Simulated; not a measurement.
# Au2Cl8Tl2, r2SCAN: a self-consistent calculation at fixed positions

Program: an electronic-structure code (development build), plane waves with its own PAW datasets. The cell is a crystal's, with a point defect. It was generated, and needn't be a real material.

## Input

Lengths are in Å, energies in eV and positions fractional. Keys for the starting density, mixing and convergence are left out.

```yaml
crystal:
  lattice:
    - [0.078697, 5.666603, -0.092412]
    - [6.051387, -2.750227, 0.154166]
    - [1.842254, 0.177574, -9.800651]
  atoms:
    - { symbol: Au, position: [0.992775, 0.494485, 0.499931] }
    - { symbol: Au, position: [0.492805, 0.48884, 0.995955] }
    - { symbol: Cl, position: [0.222417, 0.996745, 0.748616] }
    - { symbol: Tl, position: [0.771992, 0.991399, 0.255383] }
    - { symbol: Cl, position: [0.800788, 0.119592, 0.570764] }
    - { symbol: Cl, position: [0.674368, 0.876506, 0.923853] }
    - { symbol: Cl, position: [0.208072, 0.879799, 0.436973] }
    - { symbol: Cl, position: [0.329738, 0.119942, 0.067438] }
    - { symbol: Cl, position: [0.706473, 0.546564, 0.646127] }
    - { symbol: Tl, position: [0.192718, 0.464086, 0.852425] }
    - { symbol: Cl, position: [0.274955, 0.439427, 0.354938] }
    - { symbol: Cl, position: [0.821477, 0.538834, 0.151698] }
kpoints:
  mp_grid: { grid: [4, 3, 2], shift: [0.0, 0.5, 0.0] }
magnetization:
  spin_polarized: false
scf:
  occupations: { method: fermi_dirac }
  lower_state_search: "off"
hamiltonian:
  pseudopotentials: { kind: paw }
  xc: r2scan
basis:
  ecutwfc: 500
```

## Result

- Free energy: -57916.6097 eV per cell, -4826.3841 eV per atom (its zero depends on the PAW datasets)
- Energy extrapolated to zero smearing: -57916.4865 eV per cell
- Valence electrons: 120
- k-points at the start of the run: 14
- Spin: not polarised

Electrons near each atom are the smooth valence density's integral over a sphere (radii in Å: Au 1.40, Cl 1.28, Tl 1.40). The spheres may overlap, only waves up to 11 Å⁻¹ are summed, and the values aren't ionic charges.

| Atom | Electrons |
|---|---|
| Au 1 | 17.99 |
| Au 2 | 18.22 |
| Cl 3 | 6.00 |
| Tl 4 | 11.09 |
| Cl 5 | 6.19 |
| Cl 6 | 6.18 |
| Cl 7 | 6.19 |
| Cl 8 | 6.26 |
| Cl 9 | 6.21 |
| Tl 10 | 11.39 |
| Cl 11 | 6.21 |
| Cl 12 | 6.16 |

Long-wave Fourier components of the smooth valence density, as the integral over the cell of the density times exp(-iG·r), in electrons:

| h k l | d, Å | Re | Im |
|---|---|---|---|
| 0 0 1 | 9.828 | 2.30 | -0.07 |
| 0 1 0 | 6.005 | -26.2 | -2.33 |
| 0 1 1 | 5.552 | -3.08 | -9.16 |
| 1 0 0 | 5.165 | 3.82 | -0.16 |
| 1 -1 0 | 5.080 | 4.31 | 8.26 |
| 0 0 2 | 4.914 | 22.3 | 5.69 |
| 0 1 -1 | 4.782 | -3.28 | 6.90 |
| 1 0 1 | 4.775 | -23.6 | -4.51 |
| 1 -1 -1 | 4.591 | 30.3 | 2.35 |
| 1 -1 1 | 4.438 | 33.6 | 1.47 |
| 1 0 -1 | 4.393 | -41.2 | -3.59 |
| 0 1 2 | 4.158 | -31.4 | -5.87 |
| 1 0 2 | 3.755 | 15.5 | -3.44 |
| 1 -1 -2 | 3.608 | 16.5 | -6.18 |

This state isn't known to be the ground state.
